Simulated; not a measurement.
# Ti4Ge4Nd4, r2SCAN: a self-consistent calculation at fixed positions

Program: an electronic-structure code (development build), plane waves with its own PAW datasets. The cell is strained, with displaced atoms. It was generated, and needn't be a real material.

## Input

Lengths are in Å, energies in eV and positions fractional. Keys for the starting density, mixing and convergence are left out.

```yaml
crystal:
  lattice:
    - [8.14776, -0.003672, 0.015177]
    - [-0.001836, 4.062272, -0.001079]
    - [4.088348, -0.003892, 7.731767]
  atoms:
    - { symbol: Ti, position: [0.38646, 0.26817, 0.005514] }
    - { symbol: Ti, position: [0.848084, 0.226057, 0.012494] }
    - { symbol: Ti, position: [0.146873, 0.790619, 0.995373] }
    - { symbol: Ti, position: [0.62534, 0.69972, 0.985839] }
    - { symbol: Ge, position: [0.991442, 0.195857, 0.232052] }
    - { symbol: Ge, position: [0.523388, 0.319374, 0.224985] }
    - { symbol: Ge, position: [0.471742, 0.799189, 0.769832] }
    - { symbol: Ge, position: [0.957284, 0.813943, 0.77676] }
    - { symbol: Nd, position: [0.319246, 0.232572, 0.652887] }
    - { symbol: Nd, position: [0.784531, 0.242072, 0.67692] }
    - { symbol: Nd, position: [0.210789, 0.691151, 0.344676] }
    - { symbol: Nd, position: [0.692605, 0.742685, 0.347048] }
kpoints:
  mp_grid: { grid: [3, 5, 3], shift: [0.5, 0.0, 0.0] }
magnetization:
  spin_polarized: false
scf:
  occupations: { method: fermi_dirac }
  lower_state_search: standard
hamiltonian:
  pseudopotentials: { kind: paw }
  xc: r2scan
basis:
  ecutwfc: 500
```

## Result

- Free energy: -56603.9476 eV per cell, -4716.9956 eV per atom (its zero depends on the PAW datasets)
- Energy extrapolated to zero smearing: -56603.1706 eV per cell
- Valence electrons: 160
- k-points at the start of the run: 23
- Spin: not polarised

Electrons near each atom are the smooth valence density's integral over a sphere (radii in Å: Ti 1.40, Ge 1.40, Nd 1.40). The spheres may overlap, only waves up to 11 Å⁻¹ are summed, and the values aren't ionic charges.

| Atom | Electrons |
|---|---|
| Ti 1 | 10.98 |
| Ti 2 | 11.01 |
| Ti 3 | 10.93 |
| Ti 4 | 11.16 |
| Ge 5 | 13.21 |
| Ge 6 | 13.49 |
| Ge 7 | 13.42 |
| Ge 8 | 13.33 |
| Nd 9 | 11.63 |
| Nd 10 | 11.69 |
| Nd 11 | 11.58 |
| Nd 12 | 11.64 |

Long-wave Fourier components of the smooth valence density, as its integral over the cell times exp(-iG·r), in electrons:

| h k l | d, Å | Re | Im |
|---|---|---|---|
| 0 0 1 | 7.724 | 25.1 | 0.86 |
| 1 0 1 | 7.218 | -1.09 | 0.53 |
| 1 0 0 | 7.196 | -7.02 | 5.02 |
| 1 0 2 | 4.360 | -2.43 | -3.18 |
| 1 0 -1 | 4.346 | -0.36 | 3.83 |
| 2 0 1 | 4.074 | -10.2 | -0.65 |
| 0 1 0 | 4.062 | 4.51 | -0.89 |
| 0 0 2 | 3.862 | -22.7 | 1.74 |
| 2 0 2 | 3.609 | -14.3 | -9.65 |
| 2 0 0 | 3.598 | 10.8 | 7.49 |
| 0 1 -1 | 3.596 | 16.7 | -12.9 |
| 0 1 1 | 3.595 | -13.3 | 11.0 |
| 1 -1 1 | 3.542 | 6.70 | -8.58 |
| 1 1 1 | 3.538 | 9.32 | -11.0 |

This state isn't known to be the ground state.
